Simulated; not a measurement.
# SnF2Cl6, r2SCAN: a self-consistent calculation at fixed positions

Program: an electronic-structure code (development build), plane waves with its own PAW datasets. The cell is a known structure type with other elements put in, then strained and with its atoms displaced. It was generated, and needn't be a real material.

## Input

Lengths are in Å, energies in eV and positions fractional. Keys for the starting density, mixing and convergence are left out.

```yaml
crystal:
  lattice:
    - [0.095053, 4.728825, 4.669554]
    - [4.821426, -0.040666, 4.805272]
    - [4.724838, 4.767956, 0.055922]
  atoms:
    - { symbol: Sn, position: [0.943748, 0.012794, 0.004585] }
    - { symbol: F, position: [0.277174, 0.273812, 0.238686] }
    - { symbol: F, position: [0.771317, 0.725464, 0.756938] }
    - { symbol: Cl, position: [0.719722, 0.237158, 0.203253] }
    - { symbol: Cl, position: [0.224432, 0.797312, 0.219257] }
    - { symbol: Cl, position: [0.237726, 0.724207, 0.817206] }
    - { symbol: Cl, position: [0.718051, 0.267806, 0.7527] }
    - { symbol: Cl, position: [0.246665, 0.228272, 0.740462] }
    - { symbol: Cl, position: [0.816553, 0.781307, 0.266094] }
kpoints:
  mp_grid: { grid: [4, 3, 4], shift: [0.5, 0.5, 0.0] }
magnetization:
  spin_polarized: false
scf:
  occupations: { method: gaussian, width: 0.2053 }
  lower_state_search: "off"
hamiltonian:
  pseudopotentials: { kind: paw }
  xc: r2scan
basis:
  ecutwfc: 500
```

## Result

- Free energy: -14147.5279 eV per cell, -1571.9475 eV per atom (its zero depends on the PAW datasets)
- Energy extrapolated to zero smearing: -14147.3139 eV per cell
- Valence electrons: 70
- k-points at the start of the run: 24
- Spin: not polarised

Electrons near each atom are the smooth valence density's integral over a sphere (radii in Å: Sn 1.40, F 0.96, Cl 1.28). The spheres may overlap, only waves up to 11 Å⁻¹ are summed, and the values aren't ionic charges.

| Atom | Electrons |
|---|---|
| Sn 1 | 13.87 |
| F 2 | 6.46 |
| F 3 | 6.45 |
| Cl 4 | 6.43 |
| Cl 5 | 6.07 |
| Cl 6 | 6.12 |
| Cl 7 | 6.17 |
| Cl 8 | 6.04 |
| Cl 9 | 6.86 |

Long-wave Fourier components of the smooth valence density, as its integral over the cell times exp(-iG·r), in electrons:

| h k l | d, Å | Re | Im |
|---|---|---|---|
| 0 1 0 | 5.572 | 11.9 | -1.29 |
| 1 1 1 | 5.509 | 21.4 | 2.07 |
| 0 0 1 | 5.421 | 16.3 | -0.39 |
| 1 0 0 | 5.362 | 11.9 | 3.37 |
| 1 0 1 | 4.768 | 6.65 | 0.90 |
| 0 1 1 | 4.723 | 8.29 | -3.67 |
| 1 1 0 | 4.706 | 8.73 | 9.32 |
| 1 2 1 | 3.403 | 14.3 | -1.66 |
| 0 1 -1 | 3.378 | 11.9 | 3.16 |
| 1 1 2 | 3.356 | 13.0 | -3.33 |
| 1 -1 0 | 3.355 | 11.8 | -2.39 |
| 2 1 1 | 3.322 | 11.9 | 4.72 |
| 1 0 -1 | 3.268 | 12.1 | 2.08 |
| 1 -1 1 | 2.894 | 4.57 | 2.30 |

This state isn't known to be the ground state.
